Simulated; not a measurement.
# Mg2As2Ba, r2SCAN: a self-consistent calculation at fixed positions

Program: an electronic-structure code (development build), plane waves with its own PAW datasets. The cell is a known structure type with other elements put in, at an estimated volume. It was generated, and needn't be a real material.

## Input

Lengths are in Å, energies in eV and positions fractional. Keys for the starting density, mixing and convergence are left out.

```yaml
crystal:
  lattice:
    - [0.0, 4.826987, 0.0]
    - [4.826987, 0.0, 0.0]
    - [2.413493, 2.413493, -5.855434]
  atoms:
    - { symbol: Mg, position: [0.75, 0.25, 0.5] }
    - { symbol: Mg, position: [0.25, 0.75, 0.5] }
    - { symbol: As, position: [0.386, 0.386, 0.228] }
    - { symbol: As, position: [0.614, 0.614, 0.772] }
    - { symbol: Ba, position: [0.0, 0.0, 0.0] }
kpoints:
  mp_grid: { grid: [4, 4, 3], shift: [0.0, 0.0, 0.5] }
magnetization:
  spin_polarized: false
scf:
  occupations: { method: fermi_dirac }
  lower_state_search: "off"
hamiltonian:
  pseudopotentials: { kind: paw }
  xc: r2scan
basis:
  ecutwfc: 500
```

## Result

- Free energy: -19550.4654 eV per cell, -3910.0931 eV per atom (its zero depends on the PAW datasets)
- Energy extrapolated to zero smearing: -19550.4524 eV per cell
- Valence electrons: 60
- k-points at the start of the run: 17
- Spin: not polarised

Electrons near each atom are the smooth valence density's integral over a sphere (radii in Å: Mg 1.40, As 1.40, Ba 1.40). The spheres may overlap, only waves up to 11 Å⁻¹ are summed, and the values aren't ionic charges.

| Atom | Electrons |
|---|---|
| Mg 1 | 8.77 |
| Mg 2 | 8.77 |
| As 3 | 14.02 |
| As 4 | 14.02 |
| Ba 5 | 7.35 |

Long-wave Fourier components of the smooth valence density, as the integral over the cell of the density times exp(-iG·r), in electrons:

| h k l | d, Å | Re | Im |
|---|---|---|---|
| 0 0 1 | 5.855 | -6.89 | 0.00 |
| 0 1 0 | 4.463 | -12.9 | 0.00 |
| 0 1 1 | 4.463 | -12.9 | 0.00 |
| 1 0 0 | 4.463 | -12.9 | 0.00 |
| 1 0 1 | 4.463 | -12.9 | 0.00 |
| 1 1 1 | 3.413 | 11.2 | 0.00 |
| 1 -1 0 | 3.413 | 11.2 | 0.00 |
| 0 1 2 | 3.035 | 14.6 | 0.00 |
| 0 1 -1 | 3.035 | 14.6 | 0.00 |
| 1 0 2 | 3.035 | 14.6 | 0.00 |
| 1 0 -1 | 3.035 | 14.6 | 0.00 |
| 1 1 0 | 2.949 | 19.9 | 0.00 |
| 1 1 2 | 2.949 | 19.9 | 0.00 |
| 1 -1 1 | 2.949 | 19.9 | 0.00 |

This state isn't known to be the ground state.
